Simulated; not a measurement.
# NaCl, PBE0: a self-consistent calculation at fixed positions

Program: an electronic-structure code (development build), plane waves with its own PAW datasets. The cell is a known structure type with other elements put in, at an estimated volume. It was generated, and needn't be a real material.

## Input

Lengths are in Å, energies in eV and positions fractional. Keys for the starting density, mixing and convergence are left out.

```yaml
crystal:
  lattice:
    - [0.0, 2.914738, 2.914738]
    - [2.914738, 0.0, 2.914738]
    - [2.914738, 2.914738, 0.0]
  atoms:
    - { symbol: Na, position: [0.0, 0.0, 0.0] }
    - { symbol: Cl, position: [0.5, 0.5, 0.5] }
kpoints:
  mp_grid: { grid: [3, 3, 3], shift: [0, 0, 0] }
magnetization:
  spin_polarized: false
scf:
  occupations: { method: cold, width: 0.0637 }
hamiltonian:
  pseudopotentials: { kind: paw }
  xc: pbe0
basis:
  ecutwfc: 420
```

## Result

The hybrid ran on the mesh above. Its free energy and density were then corrected to a 5×5×5 mesh, by adding the change that a PBE run showed between the two meshes.

- Free energy: -2570.8308 eV per cell, -1285.4154 eV per atom (its zero depends on the PAW datasets)
- Valence electrons: 16
- k-points at the start of the run: 4
- Spin: not polarised

Electrons near each atom are the smooth valence density's integral over a sphere (radii in Å: Na 1.40, Cl 1.28). The spheres may overlap, only waves up to 11 Å⁻¹ are summed, and the values aren't ionic charges.

| Atom | Electrons |
|---|---|
| Na 1 | 8.18 |
| Cl 2 | 6.24 |

Long-wave Fourier components of the smooth valence density, as its integral over the cell times exp(-iG·r), in electrons:

| h k l | d, Å | Re | Im |
|---|---|---|---|
| 0 0 1 | 3.366 | 2.80 | 0.00 |
| 0 1 0 | 3.366 | 2.80 | 0.00 |
| 1 0 0 | 3.366 | 2.80 | 0.00 |
| 1 1 1 | 3.366 | 2.80 | 0.00 |
| 0 1 1 | 2.915 | 9.98 | 0.00 |
| 1 0 1 | 2.915 | 9.98 | 0.00 |
| 1 1 0 | 2.915 | 9.98 | 0.00 |
| 0 1 -1 | 2.061 | 6.97 | 0.00 |
| 1 0 -1 | 2.061 | 6.97 | 0.00 |
| 1 1 2 | 2.061 | 6.97 | 0.00 |
| 1 2 1 | 2.061 | 6.97 | 0.00 |
| 1 -1 0 | 2.061 | 6.97 | 0.00 |
| 2 1 1 | 2.061 | 6.97 | 0.00 |
| 0 1 2 | 1.758 | 4.04 | 0.00 |

This state isn't known to be the ground state.
